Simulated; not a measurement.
# Mn4N4Rh, r2SCAN: a self-consistent calculation at fixed positions

Program: an electronic-structure code (development build), plane waves with its own PAW datasets. The cell is a known structure type with other elements put in, at an estimated volume. It was generated, and needn't be a real material.

## Input

Lengths are in Å, energies in eV and positions fractional. Keys for the starting density, mixing and convergence are left out.

```yaml
crystal:
  lattice:
    - [0.0, 0.0, 4.270985]
    - [3.290725, -3.290725, 2.135492]
    - [3.290725, 3.290725, -2.135492]
  atoms:
    - { symbol: Mn, position: [0.211, 0.184, 0.606] }
    - { symbol: Mn, position: [0.395, 0.394, 0.184] }
    - { symbol: Mn, position: [0.789, 0.816, 0.394] }
    - { symbol: Mn, position: [0.605, 0.606, 0.816] }
    - { symbol: "N", position: [0.292, 0.774, 0.358] }
    - { symbol: "N", position: [0.066, 0.642, 0.774] }
    - { symbol: "N", position: [0.708, 0.226, 0.642] }
    - { symbol: "N", position: [0.934, 0.358, 0.226] }
    - { symbol: Rh, position: [0.0, 0.0, 0.0] }
kpoints:
  mp_grid: { grid: [5, 4, 4], shift: [0.0, 0.0, 0.0] }
magnetization:
  spin_polarized: false
scf:
  occupations: { method: fermi_dirac, width: 0.0673 }
  lower_state_search: "off"
hamiltonian:
  pseudopotentials: { kind: paw }
  xc: r2scan
basis:
  ecutwfc: 500
```

## Result

- Free energy: -23565.2754 eV per cell, -2618.3639 eV per atom (its zero depends on the PAW datasets)
- Energy extrapolated to zero smearing: -23565.1419 eV per cell
- Valence electrons: 97
- k-points at the start of the run: 42
- Spin: not polarised

Electrons near each atom are the smooth valence density's integral over a sphere (radii in Å: Mn 1.40, N 1.02, Rh 1.40). The spheres may overlap, only waves up to 11 Å⁻¹ are summed, and the values aren't ionic charges.

| Atom | Electrons |
|---|---|
| Mn 1 | 14.73 |
| Mn 2 | 14.73 |
| Mn 3 | 14.73 |
| Mn 4 | 14.73 |
| N 5 | 4.94 |
| N 6 | 4.94 |
| N 7 | 4.94 |
| N 8 | 4.94 |
| Rh 9 | 16.98 |

Long-wave Fourier components of the smooth valence density, as its integral over the cell times exp(-iG·r), in electrons:

| h k l | d, Å | Re | Im |
|---|---|---|---|
| 0 0 1 | 4.654 | 0.08 | 0.00 |
| 0 1 0 | 4.654 | 0.08 | 0.00 |
| 1 1 -1 | 3.583 | 4.51 | 0.00 |
| 1 0 0 | 3.583 | 4.51 | 0.00 |
| 1 0 -1 | 3.583 | 4.51 | 0.00 |
| 1 1 0 | 3.583 | 4.51 | 0.00 |
| 0 1 1 | 3.291 | -3.65 | 0.00 |
| 0 1 -1 | 3.291 | -3.65 | 0.00 |
| 1 0 -2 | 2.424 | 33.8 | 0.00 |
| 1 -1 0 | 2.424 | 33.8 | 0.00 |
| 1 -1 -1 | 2.424 | -0.16 | 0.00 |
| 1 0 1 | 2.424 | -0.16 | 0.00 |
| 1 1 1 | 2.424 | 33.8 | 0.00 |
| 1 1 -2 | 2.424 | -0.16 | 0.00 |

This state isn't known to be the ground state.
